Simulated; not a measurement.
# Sn2B2O6H2, PBE: a self-consistent calculation at fixed positions

Program: an electronic-structure code (development build), plane waves with its own PAW datasets. The cell is a known structure type with other elements put in, then strained and with its atoms displaced. It was generated, and needn't be a real material.

## Input

Lengths are in Å, energies in eV and positions fractional. Keys for the starting density, mixing and convergence are left out.

```yaml
crystal:
  lattice:
    - [4.336268, -0.013008, 3.761772]
    - [3.286557, -5.819802, 0.018827]
    - [2.242681, 0.016352, -3.770892]
  atoms:
    - { symbol: Sn, position: [0.753642, 0.256858, 0.877682] }
    - { symbol: Sn, position: [0.014614, 0.725492, 0.625964] }
    - { symbol: B, position: [0.390665, 0.233535, 0.302567] }
    - { symbol: B, position: [0.632975, 0.728645, 0.056145] }
    - { symbol: O, position: [0.598619, 0.168528, 0.214351] }
    - { symbol: O, position: [0.778843, 0.840101, 0.833165] }
    - { symbol: O, position: [0.161875, 0.414468, 0.993037] }
    - { symbol: O, position: [0.598393, 0.564791, 0.922131] }
    - { symbol: O, position: [0.390337, 0.398176, 0.507812] }
    - { symbol: O, position: [0.782799, 0.612487, 0.352263] }
    - { symbol: H, position: [0.283449, 0.12758, 0.368374] }
    - { symbol: H, position: [0.428082, 0.838594, 0.044011] }
kpoints:
  mp_grid: { grid: [4, 3, 5], shift: [0.0, 0.5, 0.0] }
magnetization:
  spin_polarized: false
scf:
  occupations: { method: fermi_dirac }
  lower_state_search: "off"
hamiltonian:
  pseudopotentials: { kind: paw }
  xc: pbe
basis:
  ecutwfc: 420
```

## Result

- Free energy: -15789.8580 eV per cell, -1315.8215 eV per atom (its zero depends on the PAW datasets)
- Energy extrapolated to zero smearing: -15789.7682 eV per cell
- Valence electrons: 72
- k-points at the start of the run: 31
- Spin: not polarised

Electrons near each atom are the smooth valence density's integral over a sphere (radii in Å: Sn 1.40, B 1.15, O 0.95, H 0.66). The spheres may overlap, only waves up to 11 Å⁻¹ are summed, and the values aren't ionic charges.

| Atom | Electrons |
|---|---|
| Sn 1 | 12.41 |
| Sn 2 | 12.62 |
| B 3 | 5.07 |
| B 4 | 5.36 |
| O 5 | 6.00 |
| O 6 | 5.80 |
| O 7 | 5.64 |
| O 8 | 5.78 |
| O 9 | 5.62 |
| O 10 | 5.89 |
| H 11 | 0.85 |
| H 12 | 0.84 |

Long-wave Fourier components of the smooth valence density, as its integral over the cell times exp(-iG·r), in electrons:

| h k l | d, Å | Re | Im |
|---|---|---|---|
| 0 1 0 | 5.821 | -14.2 | -0.54 |
| 1 1 0 | 5.090 | -2.04 | 17.7 |
| 1 0 0 | 5.077 | -1.16 | 17.9 |
| 0 0 1 | 4.057 | 6.61 | 8.97 |
| 0 1 1 | 4.040 | -7.17 | -10.8 |
| 1 0 -1 | 3.768 | -0.11 | 0.01 |
| 1 2 0 | 3.204 | 2.72 | -9.05 |
| 1 -1 0 | 3.194 | 2.46 | -9.29 |
| 1 1 -1 | 3.175 | 8.34 | -17.2 |
| 1 1 1 | 3.171 | -0.67 | -1.85 |
| 1 -1 -1 | 3.151 | -3.79 | 13.9 |
| 0 2 0 | 2.911 | -15.0 | -1.71 |
| 0 1 -1 | 2.896 | 6.48 | -6.31 |
| 0 2 1 | 2.877 | -8.61 | -3.88 |

This state isn't known to be the ground state.
